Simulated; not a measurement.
# I2Li2O4H8, r2SCAN: a self-consistent calculation at fixed positions

Program: an electronic-structure code (development build), plane waves with its own PAW datasets. The cell is strained, with displaced atoms. It was generated, and needn't be a real material.

## Input

Lengths are in Å, energies in eV and positions fractional. Keys for the starting density, mixing and convergence are left out.

```yaml
crystal:
  lattice:
    - [5.386607, 0.010575, 0.040749]
    - [2.650386, 6.217352, 0.063853]
    - [1.162001, 3.091711, 6.129562]
  atoms:
    - { symbol: I, position: [0.246352, 0.134221, 0.222243] }
    - { symbol: I, position: [0.748567, 0.869965, 0.776089] }
    - { symbol: Li, position: [0.291421, 0.407746, 0.4899] }
    - { symbol: Li, position: [0.700369, 0.592544, 0.520375] }
    - { symbol: O, position: [0.99211, 0.707613, 0.307868] }
    - { symbol: O, position: [0.016955, 0.289157, 0.691224] }
    - { symbol: O, position: [0.600522, 0.477556, 0.311499] }
    - { symbol: O, position: [0.409651, 0.519715, 0.691303] }
    - { symbol: H, position: [0.977839, 0.709971, 0.172631] }
    - { symbol: H, position: [0.02665, 0.290985, 0.835952] }
    - { symbol: H, position: [0.076114, 0.809058, 0.291219] }
    - { symbol: H, position: [0.930239, 0.185911, 0.715379] }
    - { symbol: H, position: [0.558191, 0.61488, 0.180034] }
    - { symbol: H, position: [0.437827, 0.375623, 0.823445] }
    - { symbol: H, position: [0.7246, 0.371875, 0.256245] }
    - { symbol: H, position: [0.274426, 0.639069, 0.726] }
kpoints:
  mp_grid: { grid: [4, 3, 3], shift: [0.5, 0.5, 0.0] }
magnetization:
  spin_polarized: false
scf:
  occupations: { method: fermi_dirac }
  lower_state_search: "off"
hamiltonian:
  pseudopotentials: { kind: paw }
  xc: r2scan
basis:
  ecutwfc: 500
```

## Result

- Free energy: -17875.8156 eV per cell, -1117.2385 eV per atom (its zero depends on the PAW datasets)
- Energy extrapolated to zero smearing: -17875.8156 eV per cell
- Valence electrons: 72
- k-points at the start of the run: 18
- Spin: not polarised

Electrons near each atom are the smooth valence density's integral over a sphere (radii in Å: I 1.40, Li 1.40, O 0.95, H 0.66). The spheres may overlap, only waves up to 11 Å⁻¹ are summed, and the values aren't ionic charges.

| Atom | Electrons |
|---|---|
| I 1 | 15.14 |
| I 2 | 15.14 |
| Li 3 | 3.30 |
| Li 4 | 3.31 |
| O 5 | 6.11 |
| O 6 | 6.05 |
| O 7 | 6.11 |
| O 8 | 6.09 |
| H 9 | 1.09 |
| H 10 | 0.90 |
| H 11 | 1.20 |
| H 12 | 1.18 |
| H 13 | 1.20 |
| H 14 | 1.12 |
| H 15 | 1.09 |
| H 16 | 1.09 |

Long-wave Fourier components of the smooth valence density, as its integral over the cell times exp(-iG·r), in electrons:

| h k l | d, Å | Re | Im |
|---|---|---|---|
| 0 0 1 | 6.099 | -7.30 | 0.18 |
| 0 1 1 | 5.545 | 1.63 | 0.13 |
| 0 1 0 | 5.526 | -0.38 | -0.36 |
| 1 0 0 | 4.950 | 1.94 | -0.10 |
| 1 1 0 | 4.598 | -12.8 | -0.25 |
| 1 1 1 | 4.548 | -17.0 | -0.20 |
| 1 0 -1 | 3.880 | 17.7 | 0.58 |
| 1 0 1 | 3.808 | -16.5 | -0.72 |
| 0 1 2 | 3.409 | -17.1 | 0.11 |
| 0 1 -1 | 3.395 | 17.0 | -0.39 |
| 1 -1 -1 | 3.189 | 28.9 | -0.29 |
| 1 -1 0 | 3.165 | 24.2 | 0.27 |
| 1 1 -1 | 3.162 | 5.51 | 0.13 |
| 1 1 2 | 3.113 | -0.58 | 0.28 |

This state isn't known to be the ground state.
